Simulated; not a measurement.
# Mo2Cd2O8, PBEsol with spin-orbit coupling: a self-consistent calculation at fixed positions

Program: an electronic-structure code (development build), plane waves with its own PAW datasets. The cell is a known structure type with other elements put in, at an estimated volume. It was generated, and needn't be a real material.

## Input

Lengths are in Å, energies in eV and positions fractional. Keys for the starting density, mixing and convergence are left out.

```yaml
crystal:
  lattice:
    - [5.002748, 0.0, 0.0]
    - [0.0, 6.11021, 0.0]
    - [-0.028304, 0.0, 5.213517]
  atoms:
    - { symbol: Mo, position: [0.0, 0.8119, 0.25] }
    - { symbol: Mo, position: [0.0, 0.1881, 0.75] }
    - { symbol: Cd, position: [0.5, 0.69182, 0.75] }
    - { symbol: Cd, position: [0.5, 0.30818, 0.25] }
    - { symbol: O, position: [0.2538, 0.6236, 0.4014] }
    - { symbol: O, position: [0.7462, 0.6236, 0.0986] }
    - { symbol: O, position: [0.7462, 0.3764, 0.5986] }
    - { symbol: O, position: [0.2538, 0.3764, 0.9014] }
    - { symbol: O, position: [0.7835, 0.895, 0.5603] }
    - { symbol: O, position: [0.2165, 0.895, 0.9397] }
    - { symbol: O, position: [0.2165, 0.105, 0.4397] }
    - { symbol: O, position: [0.7835, 0.105, 0.0603] }
kpoints:
  mp_grid: { grid: [4, 3, 4], shift: [0.5, 0.5, 0.0] }
magnetization:
  noncollinear: true
  spin_orbit: true
scf:
  occupations: { method: cold, width: 0.0838 }
hamiltonian:
  pseudopotentials: { kind: paw_fr }
  xc: pbesol
basis:
  ecutwfc: 420
```

## Result

- Free energy: -30656.0128 eV per cell, -2554.6677 eV per atom (its zero depends on the PAW datasets)
- Energy extrapolated to zero smearing: -30656.0128 eV per cell
- Valence electrons: 116
- k-points at the start of the run: 16
- Spin: spinor wavefunctions, with every site's spin moment under 0.01 μB

Electrons near each atom are the smooth valence density's integral over a sphere (radii in Å: Mo 1.40, Cd 1.40, O 0.95). The spheres may overlap, only waves up to 11 Å⁻¹ are summed, and the values aren't ionic charges.

| Atom | Electrons |
|---|---|
| Mo 1 | 12.97 |
| Mo 2 | 12.97 |
| Cd 3 | 18.79 |
| Cd 4 | 18.79 |
| O 5 | 5.60 |
| O 6 | 5.60 |
| O 7 | 5.60 |
| O 8 | 5.60 |
| O 9 | 5.61 |
| O 10 | 5.61 |
| O 11 | 5.61 |
| O 12 | 5.61 |

Long-wave Fourier components of the smooth valence density, as the integral over the cell of the density times exp(-iG·r), in electrons:

| h k l | d, Å | Re | Im |
|---|---|---|---|
| 0 1 0 | 6.110 | -2.14 | 0.00 |
| 1 0 0 | 5.003 | -8.40 | 0.00 |
| 0 1 1 | 3.966 | -8.09 | 0.00 |
| 0 1 -1 | 3.966 | 8.09 | 0.00 |
| 1 1 0 | 3.871 | 21.6 | 0.00 |
| 1 -1 0 | 3.871 | 21.6 | 0.00 |
| 1 1 -1 | 3.114 | -39.1 | 0.00 |
| 1 -1 -1 | 3.114 | 39.1 | 0.00 |
| 1 1 1 | 3.102 | 38.5 | 0.00 |
| 1 -1 1 | 3.102 | -38.5 | 0.00 |
| 0 2 0 | 3.055 | -26.3 | 0.00 |
| 0 2 1 | 2.636 | 10.3 | 0.00 |
| 0 2 -1 | 2.636 | -10.3 | 0.00 |
| 1 2 0 | 2.607 | 9.74 | 0.00 |

This state isn't known to be the ground state.
